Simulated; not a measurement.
# TiLiO2, a composed functional: a self-consistent calculation at fixed positions

Program: an electronic-structure code (development build), plane waves with its own PAW datasets. The cell is a known structure type with other elements put in, at an estimated volume. It was generated, and needn't be a real material.

## Input

Lengths are in Å, energies in eV and positions fractional. Keys for the starting density, mixing and convergence are left out.

```yaml
crystal:
  lattice:
    - [3.05602599, 0.0, 0.0]
    - [-1.52801249, 2.64659952, 0.0]
    - [-1.52801249, 0.88220017, 4.82353236]
  atoms:
    - { symbol: Ti, position: [0.0, 0.0, 0.0], spin: 1.0 }
    - { symbol: Li, position: [0.5, 0.5, 0.5], spin: 0.0 }
    - { symbol: O, position: [0.25, 0.75, 0.75], spin: 0.0 }
    - { symbol: O, position: [0.75, 0.25, 0.25], spin: 0.0 }
kpoints:
  mp_grid: { grid: [7, 7, 4], shift: [0, 0, 0] }
magnetization:
  spin_polarized: true
scf:
  occupations: { method: fermi_dirac, width: 0.0251 }
hamiltonian:
  pseudopotentials: { kind: paw }
  xc: { exchange: pbe, correlation: pbe, exx: { coeff: 0.382 } }
basis:
  ecutwfc: 420
```

## Result

- Free energy: -3844.4414 eV per cell, -961.1103 eV per atom (its zero depends on the PAW datasets)
- Energy extrapolated to zero smearing: -3844.4414 eV per cell
- Valence electrons: 27
- k-points at the start of the run: 60
- Spin: collinear
- Total spin moment of the cell: about 1.0 μB

Electrons near each atom are the smooth valence density's integral over a sphere (radii in Å: Ti 1.40, Li 1.40, O 0.95). The spheres may overlap, only waves up to 11 Å⁻¹ are summed, and the values aren't ionic charges. The spin moments are the program's own, from other spheres that don't overlap.

| Atom | Electrons | Spin moment, μB |
|---|---|---|
| Ti 1 | 11.06 | 0.74 |
| Li 2 | 3.29 | 0.00 |
| O 3 | 5.75 | 0.02 |
| O 4 | 5.75 | 0.02 |

Long-wave Fourier components of the smooth valence density, as its integral over the cell times exp(-iG·r), in electrons:

| h k l | d, Å | Re | Im |
|---|---|---|---|
| 0 0 1 | 4.824 | 7.06 | 0.00 |
| 0 1 0 | 2.603 | 4.56 | 0.00 |
| 1 0 0 | 2.603 | 4.63 | 0.00 |
| 1 -1 -1 | 2.603 | 4.63 | 0.00 |
| 0 1 1 | 2.486 | -0.18 | 0.00 |
| 1 -1 0 | 2.486 | -0.03 | 0.00 |
| 1 0 -1 | 2.486 | -0.03 | 0.00 |
| 0 0 2 | 2.412 | 0.07 | 0.00 |
| 0 1 -1 | 2.136 | 13.5 | 0.00 |
| 1 0 1 | 2.136 | 13.4 | 0.00 |
| 1 -1 -2 | 2.136 | 13.4 | 0.00 |
| 0 1 2 | 1.953 | 3.04 | 0.00 |
| 1 -1 1 | 1.953 | 3.27 | 0.00 |
| 1 0 -2 | 1.953 | 3.27 | 0.00 |

This state isn't known to be the ground state.
